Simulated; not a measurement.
# SiSe2, PBE with spin-orbit coupling: a self-consistent calculation at fixed positions

Program: an electronic-structure code (development build), plane waves with its own PAW datasets. The cell is a known structure type with other elements put in, at an estimated volume. It was generated, and needn't be a real material.

## Input

Lengths are in Å, energies in eV and positions fractional. Keys for the starting density, mixing and convergence are left out.

```yaml
crystal:
  lattice:
    - [4.045132, 0.0, 0.0]
    - [-2.022566, 3.503188, 0.0]
    - [0.0, 0.0, 6.341784]
  atoms:
    - { symbol: Si, position: [0.0, 0.0, 0.0] }
    - { symbol: Se, position: [0.33333, 0.66667, 0.265] }
    - { symbol: Se, position: [0.66667, 0.33333, 0.735] }
kpoints:
  mp_grid: { grid: [5, 5, 3], shift: [0.0, 0.0, 0.5] }
magnetization:
  noncollinear: true
  spin_orbit: true
scf:
  occupations: { method: fermi_dirac }
hamiltonian:
  pseudopotentials: { kind: paw_fr }
  xc: pbe
basis:
  ecutwfc: 420
```

## Result

- Free energy: -11573.3603 eV per cell, -3857.7868 eV per atom (its zero depends on the PAW datasets)
- Energy extrapolated to zero smearing: -11573.3326 eV per cell
- Valence electrons: 36
- k-points at the start of the run: 12
- Spin: spinor wavefunctions, with every site's spin moment under 0.01 μB

Electrons near each atom are the smooth valence density's integral over a sphere (radii in Å: Si 1.40, Se 1.40). The spheres may overlap, only waves up to 11 Å⁻¹ are summed, and the values aren't ionic charges.

| Atom | Electrons |
|---|---|
| Si 1 | 2.60 |
| Se 2 | 14.67 |
| Se 3 | 14.67 |

Long-wave Fourier components of the smooth valence density, as its integral over the cell times exp(-iG·r), in electrons:

| h k l | d, Å | Re | Im |
|---|---|---|---|
| 0 0 1 | 6.342 | 0.16 | 0.00 |
| 0 1 0 | 3.503 | -10.5 | 0.00 |
| 1 0 0 | 3.503 | -10.5 | 0.00 |
| 1 -1 0 | 3.503 | -10.5 | 0.00 |
| 0 0 2 | 3.171 | -20.9 | 0.00 |
| 0 1 1 | 3.066 | 20.9 | 0.00 |
| 0 1 -1 | 3.066 | -16.9 | 0.00 |
| 1 0 1 | 3.066 | -16.9 | 0.00 |
| 1 0 -1 | 3.066 | 20.9 | 0.00 |
| 1 -1 1 | 3.066 | 20.9 | 0.00 |
| 1 -1 -1 | 3.066 | -16.9 | 0.00 |
| 0 1 2 | 2.351 | 6.23 | 0.00 |
| 0 1 -2 | 2.351 | 12.0 | 0.00 |
| 1 0 2 | 2.351 | 12.0 | 0.00 |

This state isn't known to be the ground state.
